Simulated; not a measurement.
# Ge2, PBEsol: a self-consistent calculation at fixed positions

Program: an electronic-structure code (development build), plane waves with its own PAW datasets. The cell is a known structure type with other elements put in, at an estimated volume. It was generated, and needn't be a real material.

## Input

Lengths are in Å, energies in eV and positions fractional. Keys for the starting density, mixing and convergence are left out.

```yaml
crystal:
  lattice:
    - [0.0, 0.0, 2.798036]
    - [2.564476, -2.564476, 1.399018]
    - [2.564476, 2.564476, -1.399018]
  atoms:
    - { symbol: Ge, position: [0.0, 0.0, 0.0] }
    - { symbol: Ge, position: [0.75, 0.5, 0.5] }
kpoints:
  mp_grid: { grid: [7, 5, 5], shift: [0.5, 0.5, 0.5] }
magnetization:
  spin_polarized: false
scf:
  occupations: { method: fermi_dirac }
  lower_state_search: "off"
hamiltonian:
  pseudopotentials: { kind: paw }
  xc: pbesol
basis:
  ecutwfc: 420
```

## Result

- Free energy: -8506.6533 eV per cell, -4253.3266 eV per atom (its zero depends on the PAW datasets)
- Energy extrapolated to zero smearing: -8506.6412 eV per cell
- Valence electrons: 28
- k-points at the start of the run: 54
- Spin: not polarised

Electrons near each atom are the smooth valence density's integral over a sphere (radii in Å: Ge 1.40). The spheres may overlap, only waves up to 11 Å⁻¹ are summed, and the values aren't ionic charges.

| Atom | Electrons |
|---|---|
| Ge 1 | 12.91 |
| Ge 2 | 12.91 |

Long-wave Fourier components of the smooth valence density, as its integral over the cell times exp(-iG·r), in electrons:

| h k l | d, Å | Re | Im |
|---|---|---|---|
| 0 1 1 | 2.564 | 17.5 | 0.00 |
| 0 1 -1 | 2.564 | 17.5 | 0.00 |
| 1 0 0 | 2.456 | 8.50 | 8.50 |
| 1 0 -1 | 2.456 | 8.50 | -8.50 |
| 1 1 0 | 2.456 | 8.50 | -8.50 |
| 1 1 -1 | 2.456 | 8.50 | 8.50 |
| 0 0 2 | 1.813 | 13.4 | 0.00 |
| 0 2 0 | 1.813 | 13.4 | 0.00 |
| 1 0 1 | 1.774 | 6.55 | -6.55 |
| 1 0 -2 | 1.774 | 6.55 | 6.55 |
| 1 1 1 | 1.774 | 6.55 | 6.55 |
| 1 1 -2 | 1.774 | 6.55 | -6.55 |
| 1 2 0 | 1.774 | 6.55 | 6.55 |
| 1 2 -1 | 1.774 | 6.55 | -6.55 |

This state isn't known to be the ground state.
